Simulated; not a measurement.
# Er2, HSE06: a self-consistent calculation at fixed positions

Program: an electronic-structure code (development build), plane waves with its own PAW datasets. The cell is a known structure type with other elements put in, at an estimated volume. It was generated, and needn't be a real material.

## Input

Lengths are in Å, energies in eV and positions fractional. Keys for the starting density, mixing and convergence are left out.

```yaml
crystal:
  lattice:
    - [1.763686, 3.054789, 0.0]
    - [-1.763686, 3.054789, 0.0]
    - [0.0, 0.0, 5.615994]
  atoms:
    - { symbol: Er, position: [0.33333, 0.33334, 0.25] }
    - { symbol: Er, position: [0.66666, 0.66667, 0.75] }
kpoints:
  mp_grid: { grid: [4, 4, 2], shift: [0, 0, 0] }
magnetization:
  spin_polarized: false
scf:
  occupations: { method: fermi_dirac }
hamiltonian:
  pseudopotentials: { kind: paw }
  xc: hse06
basis:
  ecutwfc: 420
```

## Result

The hybrid ran on the mesh above. Its free energy and density were then corrected to a 6×6×3 mesh, by adding the change that a PBE run showed between the two meshes.

- Free energy: -24167.7708 eV per cell, -12083.8854 eV per atom (its zero depends on the PAW datasets)
- Valence electrons: 44
- Spin: not polarised

Electrons near each atom are the smooth valence density's integral over a sphere (radii in Å: Er 1.40). The spheres may overlap, only waves up to 11 Å⁻¹ are summed, and the values aren't ionic charges.

| Atom | Electrons |
|---|---|
| Er 1 | 20.12 |
| Er 2 | 20.12 |

Long-wave Fourier components of the smooth valence density, as its integral over the cell times exp(-iG·r), in electrons:

| h k l | d, Å | Re | Im |
|---|---|---|---|
| 0 1 0 | 3.055 | -14.7 | 0.01 |
| 1 0 0 | 3.055 | -14.7 | -0.01 |
| 1 1 0 | 3.055 | -14.7 | 0.00 |
| 0 0 2 | 2.808 | -28.0 | 0.00 |
| 0 1 1 | 2.683 | -23.5 | 0.00 |
| 0 1 -1 | 2.683 | 23.5 | 0.00 |
| 1 0 1 | 2.683 | -23.5 | 0.00 |
| 1 0 -1 | 2.683 | 23.5 | 0.00 |
| 1 1 1 | 2.683 | 23.5 | 0.00 |
| 1 1 -1 | 2.683 | -23.5 | 0.00 |
| 0 1 2 | 2.067 | 10.8 | 0.00 |
| 0 1 -2 | 2.067 | 10.8 | 0.00 |
| 1 0 2 | 2.067 | 10.8 | 0.00 |
| 1 0 -2 | 2.067 | 10.8 | 0.00 |

A later search on this cell and these settings reached a state 533 meV per atom lower, so the state above isn't the ground state.
